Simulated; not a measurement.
# CrO2H, a composed functional: a self-consistent calculation at fixed positions

Program: an electronic-structure code (development build), plane waves with its own PAW datasets. The cell is a known structure type with other elements put in, at an estimated volume. It was generated, and needn't be a real material.

## Input

Lengths are in Å, energies in eV and positions fractional. Keys for the starting density, mixing and convergence are left out.

```yaml
crystal:
  lattice:
    - [2.893645, 0.0, 0.0]
    - [-1.446822, 2.505972, 0.0]
    - [-1.446822, 0.83532, 4.448895]
  atoms:
    - { symbol: Cr, position: [0.0, 0.0, 0.0], spin: 3.0 }
    - { symbol: O, position: [0.4051, 0.5949, 0.2153] }
    - { symbol: O, position: [0.5949, 0.4051, 0.7847] }
    - { symbol: H, position: [0.5, 0.5, 0.5] }
kpoints:
  mp_grid: { grid: [4, 4, 2], shift: [0, 0, 0] }
magnetization:
  spin_polarized: true
scf:
  occupations: { method: methfessel_paxton, width: 0.0123 }
hamiltonian:
  pseudopotentials: { kind: paw }
  xc:
    exchange: pbe
    correlation: pbe
    exx: { coeff: 0.325, omega: 0.2 }
basis:
  ecutwfc: 420
```

## Result

The hybrid ran on the mesh above. Its free energy and density were then corrected to a 7×7×4 mesh, by adding the change that a PBE run showed between the two meshes.

- Free energy: -4529.1263 eV per cell, -1132.2816 eV per atom (its zero depends on the PAW datasets)
- Valence electrons: 27
- k-points at the start of the run: 14
- Spin: collinear
- Total spin moment of the cell: about 3.0 μB

Electrons near each atom are the smooth valence density's integral over a sphere (radii in Å: Cr 1.40, O 0.95, H 0.66). The spheres may overlap, only waves up to 11 Å⁻¹ are summed, and the values aren't ionic charges. The spin moments are the program's own, from other spheres that don't overlap.

| Atom | Electrons | Spin moment, μB |
|---|---|---|
| Cr 1 | 14.65 | 2.42 |
| O 2 | 5.92 | 0.01 |
| O 3 | 5.92 | 0.01 |
| H 4 | 0.70 | 0.01 |

Long-wave Fourier components of the smooth valence density, as its integral over the cell times exp(-iG·r), in electrons:

| h k l | d, Å | Re | Im |
|---|---|---|---|
| 0 0 1 | 4.449 | 12.9 | 0.00 |
| 1 -1 -1 | 2.463 | 1.21 | 0.00 |
| 1 0 0 | 2.463 | 1.21 | 0.00 |
| 0 1 0 | 2.463 | 1.21 | 0.00 |
| 1 -1 0 | 2.346 | 10.9 | 0.00 |
| 0 1 1 | 2.346 | 10.9 | 0.00 |
| 1 0 -1 | 2.346 | 10.9 | 0.00 |
| 0 0 2 | 2.224 | 1.35 | 0.00 |
| 1 0 1 | 2.004 | 2.48 | 0.00 |
| 1 -1 -2 | 2.004 | 2.48 | 0.00 |
| 0 1 -1 | 2.004 | 2.48 | 0.00 |
| 1 -1 1 | 1.827 | 11.0 | 0.00 |
| 0 1 2 | 1.827 | 11.0 | 0.00 |
| 1 0 -2 | 1.827 | 11.0 | 0.00 |

This state isn't known to be the ground state.
